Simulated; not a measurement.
# Sb2Ni4Mg2Au2K2Te2, a composed functional: a self-consistent calculation at fixed positions

Program: an electronic-structure code (development build), plane waves with its own PAW datasets. The cell is a stack of two films. It was generated, and needn't be a real material.

## Input

Lengths are in Å, energies in eV and positions fractional. Keys for the starting density, mixing and convergence are left out.

```yaml
crystal:
  lattice:
    - [4.52617, -0.001817, -0.001663]
    - [2.264657, -3.849328, 0.037147]
    - [-0.006499, -0.171337, 17.422404]
  atoms:
    - { symbol: Sb, position: [0.548882, 0.184215, 0.01332] }
    - { symbol: Sb, position: [0.898022, 0.511053, 0.219259] }
    - { symbol: Ni, position: [0.551693, 0.157657, 0.165744] }
    - { symbol: Ni, position: [0.87736, 0.520555, 0.34066] }
    - { symbol: Ni, position: [0.862334, 0.525267, 0.075833] }
    - { symbol: Ni, position: [0.265284, 0.800519, 0.252267] }
    - { symbol: Mg, position: [0.205527, 0.845001, 0.103209] }
    - { symbol: Mg, position: [0.546532, 0.202684, 0.317286] }
    - { symbol: Au, position: [0.406565, 0.027556, 0.456003] }
    - { symbol: Au, position: [0.768606, 0.338952, 0.769817] }
    - { symbol: K, position: [0.09967, 0.692897, 0.913884] }
    - { symbol: K, position: [0.025971, 0.745683, 0.600475] }
    - { symbol: Te, position: [0.467802, 0.029003, 0.760508] }
    - { symbol: Te, position: [0.797526, 0.320055, 0.447168] }
kpoints:
  mp_grid: { grid: [5, 5, 1], shift: [0.0, 0.0, 0.5] }
magnetization:
  spin_polarized: false
scf:
  occupations: { method: fermi_dirac }
  lower_state_search: "off"
hamiltonian:
  pseudopotentials: { kind: paw }
  xc: { exchange: r2scan, correlation: pbe }
basis:
  ecutwfc: 500
```

## Result

- Free energy: -83626.9032 eV per cell, -5973.3502 eV per atom (its zero depends on the PAW datasets)
- Energy extrapolated to zero smearing: -83626.8156 eV per cell
- Valence electrons: 210
- k-points at the start of the run: 13
- Spin: not polarised

Electrons near each atom are the smooth valence density's integral over a sphere (radii in Å: Sb 1.40, Ni 1.38, Mg 1.40, Au 1.40, K 1.40, Te 1.40). The spheres may overlap, only waves up to 11 Å⁻¹ are summed, and the values aren't ionic charges.

| Atom | Electrons |
|---|---|
| Sb 1 | 13.25 |
| Sb 2 | 13.56 |
| Ni 3 | 17.59 |
| Ni 4 | 18.42 |
| Ni 5 | 17.63 |
| Ni 6 | 17.60 |
| Mg 7 | 9.11 |
| Mg 8 | 9.25 |
| Au 9 | 18.11 |
| Au 10 | 18.05 |
| K 11 | 7.98 |
| K 12 | 7.82 |
| Te 13 | 14.34 |
| Te 14 | 14.62 |

Long-wave Fourier components of the smooth valence density, as its integral over the cell times exp(-iG·r), in electrons:

| h k l | d, Å | Re | Im |
|---|---|---|---|
| 0 0 1 | 17.420 | 7.29 | -53.3 |
| 0 0 2 | 8.710 | -24.7 | 1.78 |
| 0 0 3 | 5.807 | -11.8 | -38.6 |
| 0 0 4 | 4.355 | 28.7 | -6.02 |
| 1 1 0 | 3.903 | -18.8 | -10.4 |
| 1 0 0 | 3.900 | -9.17 | 26.4 |
| 0 1 0 | 3.848 | -6.09 | -18.8 |
| 1 1 1 | 3.816 | -3.23 | 30.5 |
| 1 0 -1 | 3.814 | -0.57 | 4.36 |
| 1 1 -1 | 3.801 | 9.36 | 8.64 |
| 1 0 1 | 3.797 | -1.58 | -1.69 |
| 0 1 1 | 3.773 | -0.29 | 16.6 |
| 0 1 -1 | 3.742 | -13.3 | -9.64 |
| 1 1 2 | 3.574 | 7.18 | 7.52 |

This state isn't known to be the ground state.
